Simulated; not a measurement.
# Pt3Y, PBE: a self-consistent calculation at fixed positions

Program: an electronic-structure code (development build), plane waves with its own PAW datasets. The cell is strained, with displaced atoms. It was generated, and needn't be a real material.

## Input

Lengths are in Å, energies in eV and positions fractional. Keys for the starting density, mixing and convergence are left out.

```yaml
crystal:
  lattice:
    - [4.096663, -0.041152, -0.00196]
    - [-0.041152, 4.090605, -0.039492]
    - [-0.00196, -0.039492, 4.045845]
  atoms:
    - { symbol: Pt, position: [0.00176, 0.46511, 0.59852] }
    - { symbol: Pt, position: [0.515422, 0.997298, 0.495362] }
    - { symbol: Pt, position: [0.472684, 0.520095, 0.972505] }
    - { symbol: "Y", position: [0.942481, 0.03818, 0.025289] }
kpoints:
  mp_grid: { grid: [5, 5, 5], shift: [0.0, 0.5, 0.5] }
magnetization:
  spin_polarized: false
scf:
  occupations: { method: fermi_dirac }
  lower_state_search: "off"
hamiltonian:
  pseudopotentials: { kind: paw }
  xc: pbe
basis:
  ecutwfc: 420
```

## Result

- Free energy: -41419.9711 eV per cell, -10354.9928 eV per atom (its zero depends on the PAW datasets)
- Energy extrapolated to zero smearing: -41419.9244 eV per cell
- Valence electrons: 65
- k-points at the start of the run: 63
- Spin: not polarised

Electrons near each atom are the smooth valence density's integral over a sphere (radii in Å: Pt 1.40, Y 1.40). The spheres may overlap, only waves up to 11 Å⁻¹ are summed, and the values aren't ionic charges.

| Atom | Electrons |
|---|---|
| Pt 1 | 17.24 |
| Pt 2 | 17.09 |
| Pt 3 | 17.18 |
| Y 4 | 9.38 |

Long-wave Fourier components of the smooth valence density, as its integral over the cell times exp(-iG·r), in electrons:

| h k l | d, Å | Re | Im |
|---|---|---|---|
| 1 0 0 | 4.096 | -6.65 | 1.42 |
| 0 1 0 | 4.089 | -6.20 | -2.74 |
| 0 0 1 | 4.045 | -4.20 | 8.63 |
| 1 -1 0 | 2.924 | -6.49 | 9.71 |
| 0 1 -1 | 2.904 | -8.52 | 10.7 |
| 1 0 -1 | 2.880 | -4.28 | -4.83 |
| 1 0 1 | 2.876 | -2.90 | 2.99 |
| 1 1 0 | 2.865 | -5.19 | -0.24 |
| 0 1 1 | 2.848 | -6.53 | -6.92 |
| 1 -1 1 | 2.384 | 24.7 | -1.57 |
| 1 -1 -1 | 2.355 | 26.6 | 5.58 |
| 1 1 -1 | 2.354 | 25.4 | 5.14 |
| 1 1 1 | 2.322 | 27.0 | -2.05 |
| 2 0 0 | 2.048 | 21.7 | 2.74 |

This state isn't known to be the ground state.
